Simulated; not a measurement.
# O7Sc2Si2, r2SCAN: a self-consistent calculation at fixed positions

Program: an electronic-structure code (development build), plane waves with its own PAW datasets. The cell is strained, with displaced atoms. It was generated, and needn't be a real material.

## Input

Lengths are in Å, energies in eV and positions fractional. Keys for the starting density, mixing and convergence are left out.

```yaml
crystal:
  lattice:
    - [3.311921, 4.338621, -0.018265]
    - [3.321288, -4.345789, 0.016625]
    - [1.056773, 0.017607, -4.652473]
  atoms:
    - { symbol: O, position: [0.37193, 0.090394, 0.796323] }
    - { symbol: O, position: [0.937152, 0.602063, 0.263405] }
    - { symbol: O, position: [0.575847, 0.883176, 0.220497] }
    - { symbol: O, position: [0.097232, 0.381481, 0.768923] }
    - { symbol: O, position: [0.009963, 0.012718, 0.502277] }
    - { symbol: O, position: [0.388034, 0.372244, 0.280446] }
    - { symbol: O, position: [0.609668, 0.615783, 0.720887] }
    - { symbol: Sc, position: [0.301883, 0.696541, 0.995422] }
    - { symbol: Sc, position: [0.683221, 0.304058, 0.972019] }
    - { symbol: Si, position: [0.209219, 0.224006, 0.565655] }
    - { symbol: Si, position: [0.788556, 0.776186, 0.423668] }
kpoints:
  mp_grid: { grid: [4, 4, 4], shift: [0.0, 0.5, 0.5] }
magnetization:
  spin_polarized: false
scf:
  occupations: { method: fermi_dirac }
  lower_state_search: "off"
hamiltonian:
  pseudopotentials: { kind: paw }
  xc: r2scan
basis:
  ecutwfc: 500
```

## Result

- Free energy: -9556.8852 eV per cell, -868.8077 eV per atom (its zero depends on the PAW datasets)
- Energy extrapolated to zero smearing: -9556.8852 eV per cell
- Valence electrons: 72
- k-points at the start of the run: 32
- Spin: not polarised

Electrons near each atom are the smooth valence density's integral over a sphere (radii in Å: O 0.95, Sc 1.40, Si 1.40). The spheres may overlap, only waves up to 11 Å⁻¹ are summed, and the values aren't ionic charges.

| Atom | Electrons |
|---|---|
| O 1 | 5.83 |
| O 2 | 5.87 |
| O 3 | 5.77 |
| O 4 | 5.93 |
| O 5 | 6.13 |
| O 6 | 5.94 |
| O 7 | 5.92 |
| Sc 8 | 9.66 |
| Sc 9 | 9.49 |
| Si 10 | 8.60 |
| Si 11 | 6.79 |

Long-wave Fourier components of the smooth valence density, as its integral over the cell times exp(-iG·r), in electrons:

| h k l | d, Å | Re | Im |
|---|---|---|---|
| 0 1 0 | 5.197 | -7.19 | -0.47 |
| 1 0 0 | 5.178 | -7.28 | -3.33 |
| 0 0 1 | 4.652 | 7.80 | 1.46 |
| 1 -1 0 | 4.342 | 1.10 | -0.40 |
| 1 0 1 | 3.824 | -6.86 | -1.11 |
| 0 1 1 | 3.810 | 0.78 | -0.09 |
| 1 1 0 | 3.234 | -1.91 | -1.91 |
| 0 1 -1 | 3.201 | -13.3 | -0.22 |
| 1 -1 1 | 3.187 | -18.6 | 1.15 |
| 1 0 -1 | 3.184 | -14.1 | -0.99 |
| 1 -1 -1 | 3.162 | -18.5 | -1.26 |
| 1 1 1 | 2.984 | 17.5 | 2.23 |
| 1 -2 0 | 2.646 | 8.78 | 1.86 |
| 2 -1 0 | 2.638 | 5.86 | -0.05 |

This state isn't known to be the ground state.
